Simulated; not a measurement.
# Ni3V, a composed functional: a self-consistent calculation at fixed positions

Program: an electronic-structure code (development build), plane waves with its own PAW datasets. The cell is a known structure type with other elements put in, at an estimated volume. It was generated, and needn't be a real material.

## Input

Lengths are in Å, energies in eV and positions fractional. Keys for the starting density, mixing and convergence are left out.

```yaml
crystal:
  lattice:
    - [3.566648, 0.0, 0.0]
    - [0.0, 3.566648, 0.0]
    - [0.0, 0.0, 3.566648]
  atoms:
    - { symbol: Ni, position: [0.0, 0.5, 0.5] }
    - { symbol: Ni, position: [0.5, 0.0, 0.5] }
    - { symbol: Ni, position: [0.5, 0.5, 0.0] }
    - { symbol: V, position: [0.0, 0.0, 0.0] }
kpoints:
  mp_grid: { grid: [5, 5, 5], shift: [0.5, 0.5, 0.5] }
magnetization:
  spin_polarized: false
scf:
  occupations: { method: fermi_dirac }
  lower_state_search: "off"
hamiltonian:
  pseudopotentials: { kind: paw }
  xc: { exchange: { b88: 0.81, rpw86: 0.19 }, correlation: lda }
basis:
  ecutwfc: 420
```

## Result

- Free energy: -20591.8746 eV per cell, -5147.9687 eV per atom (its zero depends on the PAW datasets)
- Energy extrapolated to zero smearing: -20591.7682 eV per cell
- Valence electrons: 67
- k-points at the start of the run: 10
- Spin: not polarised

Electrons near each atom are the smooth valence density's integral over a sphere (radii in Å: Ni 1.38, V 1.40). The spheres may overlap, only waves up to 11 Å⁻¹ are summed, and the values aren't ionic charges.

| Atom | Electrons |
|---|---|
| Ni 1 | 18.02 |
| Ni 2 | 18.02 |
| Ni 3 | 18.02 |
| V 4 | 12.49 |

Long-wave Fourier components of the smooth valence density, as the integral over the cell of the density times exp(-iG·r), in electrons:

| h k l | d, Å | Re | Im |
|---|---|---|---|
| 0 0 1 | 3.567 | -5.35 | 0.00 |
| 0 1 0 | 3.567 | -5.35 | 0.00 |
| 1 0 0 | 3.567 | -5.35 | 0.00 |
| 0 1 1 | 2.522 | -5.16 | 0.00 |
| 0 1 -1 | 2.522 | -5.16 | 0.00 |
| 1 0 1 | 2.522 | -5.16 | 0.00 |
| 1 0 -1 | 2.522 | -5.16 | 0.00 |
| 1 1 0 | 2.522 | -5.16 | 0.00 |
| 1 -1 0 | 2.522 | -5.16 | 0.00 |
| 1 1 1 | 2.059 | 38.1 | 0.00 |
| 1 1 -1 | 2.059 | 38.1 | 0.00 |
| 1 -1 1 | 2.059 | 38.1 | 0.00 |
| 1 -1 -1 | 2.059 | 38.1 | 0.00 |
| 0 0 2 | 1.783 | 33.3 | 0.00 |

This state isn't known to be the ground state. Spin polarisation was switched off, and a magnetic state may lie much lower.
